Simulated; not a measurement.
# GaHSnBa, PBE: a self-consistent calculation at fixed positions

Program: an electronic-structure code (development build), plane waves with its own PAW datasets. The cell matches entry 4124025 of the Crystallography Open Database, at 1.009 times its volume per atom.

## Input

Lengths are in Å, energies in eV and positions fractional. Keys for the starting density, mixing and convergence are left out.

```yaml
crystal:
  lattice:
    - [4.60508, 0.0, 0.0]
    - [-2.30254, 3.988117, 0.0]
    - [0.0, 0.0, 5.441866]
  atoms:
    - { symbol: Ga, position: [0.6667, 0.3333, 0.5877] }
    - { symbol: H, position: [0.6667, 0.3333, 0.9092] }
    - { symbol: Sn, position: [0.3333, 0.6667, 0.4594] }
    - { symbol: Ba, position: [0.0, 0.0, 0.0] }
kpoints:
  mp_grid: { grid: [5, 5, 4], shift: [0.0, 0.0, 0.0] }
magnetization:
  spin_polarized: false
scf:
  occupations: { method: fermi_dirac }
  lower_state_search: "off"
hamiltonian:
  pseudopotentials: { kind: paw }
  xc: pbe
basis:
  ecutwfc: 420
```

## Result

- Free energy: -15774.6774 eV per cell, -3943.6693 eV per atom (its zero depends on the PAW datasets)
- Energy extrapolated to zero smearing: -15774.6744 eV per cell
- Valence electrons: 38
- k-points at the start of the run: 33
- Spin: not polarised

Electrons near each atom are the smooth valence density's integral over a sphere (radii in Å: Ga 1.40, H 0.66, Sn 1.40, Ba 1.40). The spheres may overlap, only waves up to 11 Å⁻¹ are summed, and the values aren't ionic charges.

| Atom | Electrons |
|---|---|
| Ga 1 | 12.05 |
| H 2 | 0.66 |
| Sn 3 | 12.33 |
| Ba 4 | 7.34 |

Long-wave Fourier components of the smooth valence density, as its integral over the cell times exp(-iG·r), in electrons:

| h k l | d, Å | Re | Im |
|---|---|---|---|
| 0 0 1 | 5.442 | -13.4 | 3.53 |
| 0 1 0 | 3.988 | -5.54 | -0.95 |
| 1 0 0 | 3.988 | -5.54 | 0.95 |
| 1 -1 0 | 3.988 | -5.55 | -0.95 |
| 0 1 1 | 3.217 | 18.3 | -2.40 |
| 0 1 -1 | 3.217 | 5.17 | 0.70 |
| 1 0 1 | 3.217 | 5.17 | -0.70 |
| 1 0 -1 | 3.217 | 18.3 | 2.40 |
| 1 -1 1 | 3.217 | 18.3 | -2.40 |
| 1 -1 -1 | 3.217 | 5.18 | 0.70 |
| 0 0 2 | 2.721 | 13.4 | -3.44 |
| 1 1 0 | 2.303 | 16.2 | 0.00 |
| 1 -2 0 | 2.303 | 16.2 | 0.00 |
| 2 -1 0 | 2.303 | 16.2 | 0.00 |

This state isn't known to be the ground state.
